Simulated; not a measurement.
# GdInAu2, BLYP +U: a self-consistent calculation at fixed positions

Program: an electronic-structure code (development build), plane waves with its own PAW datasets. The cell is a known structure type with other elements put in, then strained and with its atoms displaced. It was generated, and needn't be a real material.

## Input

Lengths are in Å, energies in eV and positions fractional. Keys for the starting density, mixing and convergence are left out.

```yaml
crystal:
  lattice:
    - [-0.018679, 3.377283, 3.414992]
    - [3.457432, -0.044283, 3.440596]
    - [3.476399, 3.421854, -0.06325]
  atoms:
    - { symbol: Gd, position: [0.503738, 0.514633, 0.48049] }
    - { symbol: In, position: [0.014091, 0.988375, 0.978726] }
    - { symbol: Au, position: [0.246152, 0.264017, 0.27458] }
    - { symbol: Au, position: [0.749775, 0.783361, 0.724033] }
kpoints:
  mp_grid: { grid: [5, 5, 5], shift: [0.0, 0.5, 0.5] }
magnetization:
  spin_polarized: false
scf:
  occupations: { method: fermi_dirac }
hamiltonian:
  pseudopotentials: { kind: paw }
  xc: blyp
  hubbard:
    projectors: all-electron-ortho-atomic
    sites: [{ species: Au, l: d, u_eff: 3.27 }]
basis:
  ecutwfc: 420
```

## Result

- Free energy: -41313.8096 eV per cell, -10328.4524 eV per atom (its zero depends on the PAW datasets)
- Energy extrapolated to zero smearing: -41313.6371 eV per cell
- Valence electrons: 69
- k-points at the start of the run: 63
- Spin: not polarised

Electrons near each atom are the smooth valence density's integral over a sphere (radii in Å: Gd 1.40, In 1.40, Au 1.40). The spheres may overlap, only waves up to 11 Å⁻¹ are summed, and the values aren't ionic charges.

| Atom | Electrons |
|---|---|
| Gd 1 | 15.96 |
| In 2 | 11.54 |
| Au 3 | 18.03 |
| Au 4 | 18.02 |

Eigenvalues of the Hubbard occupation matrices (for one spin):

- Au 3 5d: 0.96 0.96 0.96 0.98 0.98
- Au 4 5d: 0.96 0.96 0.96 0.98 0.98

Long-wave Fourier components of the smooth valence density, as its integral over the cell times exp(-iG·r), in electrons:

| h k l | d, Å | Re | Im |
|---|---|---|---|
| 0 0 1 | 4.035 | -8.15 | -0.36 |
| 0 1 0 | 4.006 | -1.83 | 1.61 |
| 1 0 0 | 3.966 | -3.27 | -0.51 |
| 1 1 1 | 3.937 | -1.16 | 0.67 |
| 0 1 1 | 3.476 | -5.91 | 5.91 |
| 1 1 0 | 3.458 | -5.89 | 2.08 |
| 1 0 1 | 3.421 | -5.87 | 1.10 |
| 1 0 -1 | 2.465 | 33.5 | -2.46 |
| 0 1 -1 | 2.464 | 33.1 | -5.08 |
| 1 2 1 | 2.438 | 32.7 | -4.81 |
| 1 -1 0 | 2.438 | 33.2 | 2.65 |
| 1 1 2 | 2.438 | 32.6 | 0.29 |
| 2 1 1 | 2.401 | 32.8 | -2.16 |
| 1 1 -1 | 2.106 | 1.53 | 0.44 |

This state isn't known to be the ground state.
